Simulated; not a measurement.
# Cu4NiYb, a composed functional: a self-consistent calculation at fixed positions

Program: an electronic-structure code (development build), plane waves with its own PAW datasets. The cell is a known structure type with other elements put in, at an estimated volume. It was generated, and needn't be a real material.

## Input

Lengths are in Å, energies in eV and positions fractional. Keys for the starting density, mixing and convergence are left out.

```yaml
crystal:
  lattice:
    - [0.0, 3.44560348, 3.44560348]
    - [3.44560348, 0.0, 3.44560348]
    - [3.44560348, 3.44560348, 0.0]
  atoms:
    - { symbol: Cu, position: [0.37413, 0.37413, 0.37413] }
    - { symbol: Cu, position: [0.87761, 0.37413, 0.37413] }
    - { symbol: Cu, position: [0.37413, 0.37413, 0.87761] }
    - { symbol: Cu, position: [0.37413, 0.87761, 0.37413] }
    - { symbol: Ni, position: [0.0, 0.0, 0.0] }
    - { symbol: Yb, position: [0.75, 0.75, 0.75] }
kpoints:
  mp_grid: { grid: [3, 3, 3], shift: [0, 0, 0] }
magnetization:
  spin_polarized: false
scf:
  occupations: { method: fermi_dirac }
hamiltonian:
  pseudopotentials: { kind: paw }
  xc: { exchange: pbe, correlation: pbe, exx: { coeff: 0.152 } }
basis:
  ecutwfc: 420
```

## Result

The hybrid ran on the mesh above. Its free energy and density were then corrected to a 5×5×5 mesh, by adding the change that a PBE run showed between the two meshes.

- Free energy: -46129.8087 eV per cell, -7688.3014 eV per atom (its zero depends on the PAW datasets)
- Valence electrons: 118
- k-points at the start of the run: 4
- Spin: not polarised

Electrons near each atom are the smooth valence density's integral over a sphere (radii in Å: Cu 1.40, Ni 1.38, Yb 1.40). The spheres may overlap, only waves up to 11 Å⁻¹ are summed, and the values aren't ionic charges.

| Atom | Electrons |
|---|---|
| Cu 1 | 18.94 |
| Cu 2 | 18.94 |
| Cu 3 | 18.94 |
| Cu 4 | 18.94 |
| Ni 5 | 17.36 |
| Yb 6 | 22.17 |

Long-wave Fourier components of the smooth valence density, as its integral over the cell times exp(-iG·r), in electrons:

| h k l | d, Å | Re | Im |
|---|---|---|---|
| 0 0 1 | 3.979 | -7.25 | -4.32 |
| 0 1 0 | 3.979 | -7.25 | -4.32 |
| 1 0 0 | 3.979 | -7.25 | -4.32 |
| 1 1 1 | 3.979 | -7.25 | 4.32 |
| 0 1 1 | 3.446 | -3.89 | 0.00 |
| 1 0 1 | 3.446 | -3.89 | 0.00 |
| 1 1 0 | 3.446 | -3.89 | 0.00 |
| 1 2 1 | 2.436 | 26.5 | 0.00 |
| 2 1 1 | 2.436 | 26.5 | 0.00 |
| 0 1 -1 | 2.436 | 26.5 | 0.00 |
| 1 0 -1 | 2.436 | 26.5 | 0.00 |
| 1 1 2 | 2.436 | 26.5 | 0.00 |
| 1 -1 0 | 2.436 | 26.5 | 0.00 |
| 0 1 2 | 2.078 | 27.5 | -28.9 |

This state isn't known to be the ground state.
